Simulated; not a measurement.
# Pb4V12, PBE: a self-consistent calculation at fixed positions

Program: an electronic-structure code (development build), plane waves with its own PAW datasets. The cell is disordered. It was generated, and needn't be a real material.

## Input

Lengths are in Å, energies in eV and positions fractional. Keys for the starting density, mixing and convergence are left out.

```yaml
crystal:
  lattice:
    - [6.044079, -0.030675, 0.247231]
    - [-0.571554, 5.792296, 0.02658]
    - [-0.123919, -0.733908, 7.042531]
  atoms:
    - { symbol: Pb, position: [0.492867, 0.980017, 0.799634] }
    - { symbol: Pb, position: [0.102732, 0.884126, 0.834059] }
    - { symbol: Pb, position: [0.817122, 0.063283, 0.000289] }
    - { symbol: Pb, position: [0.169004, 0.182059, 0.133704] }
    - { symbol: V, position: [0.466723, 0.060435, 0.307857] }
    - { symbol: V, position: [0.302925, 0.550712, 0.869038] }
    - { symbol: V, position: [0.956968, 0.85412, 0.263034] }
    - { symbol: V, position: [0.936186, 0.484056, 0.073419] }
    - { symbol: V, position: [0.769804, 0.651461, 0.69805] }
    - { symbol: V, position: [0.023927, 0.418993, 0.412462] }
    - { symbol: V, position: [0.430166, 0.708629, 0.495283] }
    - { symbol: V, position: [0.757578, 0.016595, 0.536962] }
    - { symbol: V, position: [0.974353, 0.302358, 0.745754] }
    - { symbol: V, position: [0.537755, 0.317804, 0.042331] }
    - { symbol: V, position: [0.484376, 0.317477, 0.606929] }
    - { symbol: V, position: [0.587737, 0.735034, 0.099099] }
kpoints:
  mp_grid: { grid: [3, 3, 3], shift: [0.0, 0.0, 0.5] }
magnetization:
  spin_polarized: false
scf:
  occupations: { method: fermi_dirac }
  lower_state_search: "off"
hamiltonian:
  pseudopotentials: { kind: paw }
  xc: pbe
basis:
  ecutwfc: 420
```

## Result

- Free energy: -82542.4372 eV per cell, -5158.9023 eV per atom (its zero depends on the PAW datasets)
- Energy extrapolated to zero smearing: -82542.1257 eV per cell
- Valence electrons: 212
- k-points at the start of the run: 14
- Spin: not polarised

Electrons near each atom are the smooth valence density's integral over a sphere (radii in Å: Pb 1.40, V 1.40). The spheres may overlap, only waves up to 11 Å⁻¹ are summed, and the values aren't ionic charges.

| Atom | Electrons |
|---|---|
| Pb 1 | 13.14 |
| Pb 2 | 13.01 |
| Pb 3 | 13.48 |
| Pb 4 | 13.17 |
| V 5 | 12.63 |
| V 6 | 12.71 |
| V 7 | 12.56 |
| V 8 | 12.86 |
| V 9 | 12.53 |
| V 10 | 12.16 |
| V 11 | 12.28 |
| V 12 | 12.78 |
| V 13 | 12.69 |
| V 14 | 13.06 |
| V 15 | 12.47 |
| V 16 | 12.70 |

Long-wave Fourier components of the smooth valence density, as the integral over the cell of the density times exp(-iG·r), in electrons:

| h k l | d, Å | Re | Im |
|---|---|---|---|
| 0 0 1 | 7.048 | 18.0 | 10.2 |
| 1 0 0 | 6.016 | -3.40 | 13.0 |
| 0 1 0 | 5.763 | 8.39 | -5.27 |
| 0 1 -1 | 4.685 | 3.11 | 3.03 |
| 1 0 1 | 4.607 | 6.86 | -8.47 |
| 1 0 -1 | 4.545 | 9.64 | 3.20 |
| 1 -1 0 | 4.390 | -2.36 | 15.2 |
| 0 1 1 | 4.267 | -3.20 | -12.6 |
| 1 1 0 | 3.966 | -14.3 | 4.54 |
| 1 -1 1 | 3.872 | 2.24 | -11.6 |
| 1 -1 -1 | 3.595 | 13.0 | -2.18 |
| 1 1 -1 | 3.543 | 7.66 | -17.3 |
| 0 0 2 | 3.524 | 3.48 | -10.8 |
| 1 1 1 | 3.376 | 5.81 | 10.9 |

This state isn't known to be the ground state.
